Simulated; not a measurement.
# Ni4W, RPBE with spin-orbit coupling: a self-consistent calculation at fixed positions

Program: an electronic-structure code (development build), plane waves with its own PAW datasets. The cell is strained, with displaced atoms. It was generated, and needn't be a real material.

## Input

Lengths are in Å, energies in eV and positions fractional. Keys for the starting density, mixing and convergence are left out.

```yaml
crystal:
  lattice:
    - [0.000121, 0.000584, 3.460941]
    - [2.790324, -2.789594, 1.730098]
    - [2.790362, 2.789753, -1.729902]
  atoms:
    - { symbol: Ni, position: [0.428783, 0.768084, 0.605979] }
    - { symbol: Ni, position: [0.192785, 0.409012, 0.774984] }
    - { symbol: Ni, position: [0.641702, 0.183051, 0.431293] }
    - { symbol: Ni, position: [0.822766, 0.625139, 0.220783] }
    - { symbol: W, position: [0.014068, 0.005679, 0.004089] }
kpoints:
  mp_grid: { grid: [6, 5, 5], shift: [0.0, 0.5, 0.5] }
magnetization:
  noncollinear: true
  spin_orbit: true
scf:
  occupations: { method: gaussian, width: 0.0114 }
hamiltonian:
  pseudopotentials: { kind: paw_fr }
  xc: rpbe
basis:
  ecutwfc: 420
```

## Result

- Free energy: -33801.8710 eV per cell, -6760.3742 eV per atom (its zero depends on the PAW datasets)
- Energy extrapolated to zero smearing: -33801.8709 eV per cell
- Valence electrons: 86
- k-points at the start of the run: 76
- Spin: spinor wavefunctions, with every site's spin moment under 0.01 μB

Electrons near each atom are the smooth valence density's integral over a sphere (radii in Å: Ni 1.38, W 1.40). The spheres may overlap, only waves up to 11 Å⁻¹ are summed, and the values aren't ionic charges.

| Atom | Electrons |
|---|---|
| Ni 1 | 18.47 |
| Ni 2 | 18.37 |
| Ni 3 | 18.45 |
| Ni 4 | 18.41 |
| W 5 | 12.89 |

Long-wave Fourier components of the smooth valence density, as the integral over the cell of the density times exp(-iG·r), in electrons:

| h k l | d, Å | Re | Im |
|---|---|---|---|
| 0 0 1 | 3.946 | -11.1 | 2.86 |
| 0 1 0 | 3.946 | -6.12 | 3.43 |
| 1 0 0 | 2.942 | -2.85 | 3.50 |
| 1 1 0 | 2.941 | -5.99 | 2.12 |
| 1 0 -1 | 2.941 | -6.15 | -0.02 |
| 1 1 -1 | 2.941 | -6.65 | -3.18 |
| 0 1 1 | 2.790 | 0.27 | -2.30 |
| 0 1 -1 | 2.790 | -5.90 | 4.27 |
| 1 0 1 | 2.025 | 44.1 | -8.13 |
| 1 1 1 | 2.025 | -5.74 | 0.68 |
| 1 -1 0 | 2.024 | -6.21 | 6.36 |
| 1 -1 -1 | 2.024 | 45.2 | -4.51 |
| 1 2 0 | 2.024 | 44.7 | -4.24 |
| 1 0 -2 | 2.024 | -6.27 | 0.98 |

This state isn't known to be the ground state.
